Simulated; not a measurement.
# Cs2Cl6Au2, PBE: a self-consistent calculation at fixed positions

Program: an electronic-structure code (development build), plane waves with its own PAW datasets. The cell matches entry 2310082 of the Crystallography Open Database, at 0.993 times its volume per atom.

## Input

Lengths are in Å, energies in eV and positions fractional. Keys for the starting density, mixing and convergence are left out.

```yaml
crystal:
  lattice:
    - [-3.583615, 3.583615, 4.997609]
    - [3.583615, -3.583615, 4.997609]
    - [3.583615, 3.583615, -4.997609]
  atoms:
    - { symbol: Cs, position: [0.75, 0.25, 0.5] }
    - { symbol: Cs, position: [0.25, 0.75, 0.5] }
    - { symbol: Cl, position: [0.261, 0.261, 0.522] }
    - { symbol: Cl, position: [0.261, 0.739, 0.0] }
    - { symbol: Cl, position: [0.739, 0.739, 0.478] }
    - { symbol: Cl, position: [0.739, 0.261, 0.0] }
    - { symbol: Au, position: [0.5, 0.5, 0.0] }
    - { symbol: Cl, position: [0.204, 0.204, 0.0] }
    - { symbol: Cl, position: [0.796, 0.796, 0.0] }
    - { symbol: Au, position: [0.0, 0.0, 0.0] }
kpoints:
  mp_grid: { grid: [3, 3, 4], shift: [0.0, 0.0, 0.5] }
magnetization:
  spin_polarized: false
scf:
  occupations: { method: fermi_dirac }
  lower_state_search: "off"
hamiltonian:
  pseudopotentials: { kind: paw }
  xc: pbe
basis:
  ecutwfc: 420
```

## Result

- Free energy: -44125.3836 eV per cell, -4412.5384 eV per atom (its zero depends on the PAW datasets)
- Energy extrapolated to zero smearing: -44125.3697 eV per cell
- Valence electrons: 98
- k-points at the start of the run: 12
- Spin: not polarised

Electrons near each atom are the smooth valence density's integral over a sphere (radii in Å: Cs 1.40, Cl 1.28, Au 1.40). The spheres may overlap, only waves up to 11 Å⁻¹ are summed, and the values aren't ionic charges.

| Atom | Electrons |
|---|---|
| Cs 1 | 6.70 |
| Cs 2 | 6.70 |
| Cl 3 | 6.24 |
| Cl 4 | 6.24 |
| Cl 5 | 6.24 |
| Cl 6 | 6.24 |
| Au 7 | 17.83 |
| Cl 8 | 6.60 |
| Cl 9 | 6.60 |
| Au 10 | 18.52 |

Long-wave Fourier components of the smooth valence density, as its integral over the cell times exp(-iG·r), in electrons:

| h k l | d, Å | Re | Im |
|---|---|---|---|
| 0 1 -1 | 5.824 | 1.71 | 0.00 |
| 1 0 0 | 5.824 | 1.71 | 0.00 |
| 0 1 0 | 5.824 | 1.71 | 0.00 |
| 1 0 -1 | 5.824 | 1.71 | 0.00 |
| 0 0 1 | 5.068 | 30.8 | 0.00 |
| 1 -1 0 | 5.068 | 30.8 | 0.00 |
| 1 1 -1 | 4.998 | 32.4 | 0.00 |
| 1 -1 1 | 3.584 | 26.2 | 0.00 |
| 1 -1 -1 | 3.584 | 26.2 | 0.00 |
| 0 2 -1 | 3.558 | 27.3 | 0.00 |
| 2 0 -1 | 3.558 | 27.3 | 0.00 |
| 1 1 0 | 3.558 | 27.2 | 0.00 |
| 1 1 -2 | 3.558 | 27.2 | 0.00 |
| 0 1 1 | 3.052 | 3.02 | 0.00 |

This state isn't known to be the ground state.
